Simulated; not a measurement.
# Eu2N2, PBE +U: a self-consistent calculation at fixed positions

Program: an electronic-structure code (development build), plane waves with its own PAW datasets. The cell is a known structure type with other elements put in, at an estimated volume. It was generated, and needn't be a real material.

## Input

Lengths are in Å, energies in eV and positions fractional. Keys for the starting density, mixing and convergence are left out.

```yaml
crystal:
  lattice:
    - [2.47008557, 2.47008557, 0.0]
    - [-2.47008557, 2.47008557, 0.0]
    - [0.0, 0.0, 4.94017114]
  atoms:
    - { symbol: Eu, position: [0.0, 0.0, 0.0], spin: 7.0 }
    - { symbol: Eu, position: [0.5, 0.5, 0.5], spin: 7.0 }
    - { symbol: "N", position: [0.0, 0.0, 0.5] }
    - { symbol: "N", position: [0.5, 0.5, 0.0] }
kpoints:
  mp_grid: { grid: [5, 5, 4], shift: [0.0, 0.0, 0.0] }
magnetization:
  spin_polarized: true
scf:
  occupations: { method: fermi_dirac }
hamiltonian:
  pseudopotentials: { kind: paw }
  xc: pbe
  hubbard:
    sites: [{ species: Eu, l: f, u_eff: 4.42 }]
    projectors: all-electron-ortho-atomic
basis:
  ecutwfc: 420
```

## Result

- Free energy: -18302.8639 eV per cell, -4575.7160 eV per atom (its zero depends on the PAW datasets)
- Energy extrapolated to zero smearing: -18302.8392 eV per cell
- Valence electrons: 44
- k-points at the start of the run: 51 (the crystal's symmetry wasn't imposed)
- Spin: collinear
- Total spin moment of the cell: about 12.0 μB

Electrons near each atom are the smooth valence density's integral over a sphere (radii in Å: Eu 1.40, N 1.02). The spheres may overlap, only waves up to 11 Å⁻¹ are summed, and the values aren't ionic charges. The spin moments are the program's own, from other spheres that don't overlap.

| Atom | Electrons | Spin moment, μB |
|---|---|---|
| Eu 1 | 14.86 | 6.01 |
| Eu 2 | 14.86 | 6.01 |
| N 3 | 4.82 | -0.25 |
| N 4 | 4.82 | -0.25 |

Long-wave Fourier components of the smooth valence density, as its integral over the cell times exp(-iG·r), in electrons:

| h k l | d, Å | Re | Im |
|---|---|---|---|
| 0 1 1 | 2.852 | 11.6 | 0.00 |
| 0 1 -1 | 2.852 | 11.6 | 0.00 |
| 1 0 1 | 2.852 | 11.6 | 0.00 |
| 1 0 -1 | 2.852 | 11.6 | 0.00 |
| 0 0 2 | 2.470 | 21.5 | 0.00 |
| 1 1 0 | 2.470 | 21.5 | 0.00 |
| 1 -1 0 | 2.470 | 21.5 | 0.00 |
| 0 2 0 | 1.747 | 12.0 | 0.00 |
| 1 1 2 | 1.747 | 12.0 | 0.00 |
| 1 1 -2 | 1.747 | 12.0 | 0.00 |
| 1 -1 2 | 1.747 | 12.0 | 0.00 |
| 1 -1 -2 | 1.747 | 12.0 | 0.00 |
| 2 0 0 | 1.747 | 12.0 | 0.00 |
| 2 0 1 | 1.647 | 0.05 | 0.00 |

This state isn't known to be the ground state.
